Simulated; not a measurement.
# Cl, r2SCAN: a self-consistent calculation at fixed positions

Program: an electronic-structure code (development build), plane waves with its own PAW datasets. The system is an isolated atom, molecule or cluster in a periodic box.

## Input

Lengths are in Å, energies in eV and positions fractional. Keys for the starting density, mixing and convergence are left out.

```yaml
crystal:
  lattice:
    - [8.472986, 0.0, 0.0]
    - [0.0, 11.707895, 0.0]
    - [0.0, 0.0, 11.01315]
  atoms:
    - { symbol: Cl, position: [0.299231, 0.9126, 0.562171] }
kpoints:
  mp_grid: { grid: [1, 1, 1], shift: [0.0, 0.0, 0.0] }
magnetization:
  spin_polarized: false
scf:
  occupations: { method: cold, width: 0.0963 }
  lower_state_search: "off"
hamiltonian:
  pseudopotentials: { kind: paw }
  xc: r2scan
basis:
  ecutwfc: 500
```

## Result

- Free energy: -1081.5887 eV per cell, -1081.5887 eV per atom (its zero depends on the PAW datasets)
- Energy extrapolated to zero smearing: -1081.5805 eV per cell
- Valence electrons: 7
- k-points at the start of the run: 1
- Spin: not polarised

Electrons near each atom are the smooth valence density's integral over a sphere (radii in Å: Cl 1.28). The spheres may overlap, only waves up to 11 Å⁻¹ are summed, and the values aren't ionic charges.

| Atom | Electrons |
|---|---|
| Cl 1 | 5.83 |

Long-wave Fourier components of the smooth valence density, as its integral over the cell times exp(-iG·r), in electrons:

| h k l | d, Å | Re | Im |
|---|---|---|---|
| 0 1 0 | 11.708 | 5.68 | 3.48 |
| 0 0 1 | 11.013 | -6.12 | 2.52 |
| 1 0 0 | 8.473 | -1.94 | -6.07 |
| 0 1 1 | 8.022 | -6.23 | -0.99 |
| 0 1 -1 | 8.022 | -3.72 | -5.09 |
| 1 1 0 | 6.864 | 1.44 | -5.89 |
| 1 -1 0 | 6.864 | -4.59 | -3.97 |
| 1 0 1 | 6.715 | 3.88 | 4.61 |
| 1 0 -1 | 6.715 | -0.49 | 6.01 |
| 0 2 0 | 5.854 | 2.62 | 5.12 |
| 1 1 1 | 5.825 | 0.86 | 5.68 |
| 1 1 -1 | 5.825 | -3.39 | 4.64 |
| 1 -1 1 | 5.825 | 5.45 | 1.82 |
| 1 -1 -1 | 5.825 | 2.59 | 5.13 |

This state isn't known to be the ground state.
